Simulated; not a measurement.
# Ti2C2, revPBE0: a self-consistent calculation at fixed positions

Program: an electronic-structure code (development build), plane waves with its own PAW datasets. The cell is strained, with displaced atoms. It was generated, and needn't be a real material.

## Input

Lengths are in Å, energies in eV and positions fractional. Keys for the starting density, mixing and convergence are left out.

```yaml
crystal:
  lattice:
    - [-1.975097, 0.125081, 2.107008]
    - [2.196616, -0.011595, 2.328527]
    - [-0.136676, 4.356312, 0.113486]
  atoms:
    - { symbol: Ti, position: [0.04164, 0.990657, 0.976222], spin: 1.0 }
    - { symbol: Ti, position: [0.428877, 0.50862, 0.503224], spin: 1.0 }
    - { symbol: C, position: [0.9994, 0.969318, 0.506168] }
    - { symbol: C, position: [0.450941, 0.523277, 0.98233] }
kpoints:
  mp_grid: { grid: [4, 3, 3], shift: [0, 0, 0] }
magnetization:
  spin_polarized: true
scf:
  occupations: { method: fermi_dirac }
hamiltonian:
  pseudopotentials: { kind: paw }
  xc: revpbe0
basis:
  ecutwfc: 420
```

## Result

The hybrid ran on the mesh above. Its free energy and density were then corrected to a 6×6×4 mesh, by adding the change that a revPBE run showed between the two meshes.

- Free energy: -5508.9102 eV per cell, -1377.2275 eV per atom (its zero depends on the PAW datasets)
- Valence electrons: 32
- k-points at the start of the run: 19
- Spin: collinear, with every site's spin moment under 0.01 μB

Electrons near each atom are the smooth valence density's integral over a sphere (radii in Å: Ti 1.40, C 1.06). The spheres may overlap, only waves up to 11 Å⁻¹ are summed, and the values aren't ionic charges.

| Atom | Electrons |
|---|---|
| Ti 1 | 11.74 |
| Ti 2 | 11.69 |
| C 3 | 4.03 |
| C 4 | 4.04 |

Long-wave Fourier components of the smooth valence density, as its integral over the cell times exp(-iG·r), in electrons:

| h k l | d, Å | Re | Im |
|---|---|---|---|
| 0 0 1 | 4.344 | -0.11 | 2.06 |
| 0 1 0 | 3.195 | -0.02 | 1.79 |
| 1 0 0 | 2.875 | 0.58 | -5.65 |
| 0 1 -1 | 2.588 | 8.76 | -0.74 |
| 0 1 1 | 2.560 | 8.45 | 0.59 |
| 1 0 1 | 2.496 | 8.03 | 1.14 |
| 1 0 -1 | 2.310 | 6.90 | -0.13 |
| 1 1 0 | 2.206 | 13.4 | 1.54 |
| 0 0 2 | 2.172 | 13.3 | 1.55 |
| 1 -1 0 | 2.074 | 11.4 | 1.14 |
| 1 1 1 | 2.014 | 0.28 | -1.80 |
| 1 1 -1 | 1.923 | 0.14 | -3.59 |
| 1 -1 1 | 1.923 | 0.28 | -1.85 |
| 1 -1 -1 | 1.824 | 0.06 | -3.36 |

This state isn't known to be the ground state.
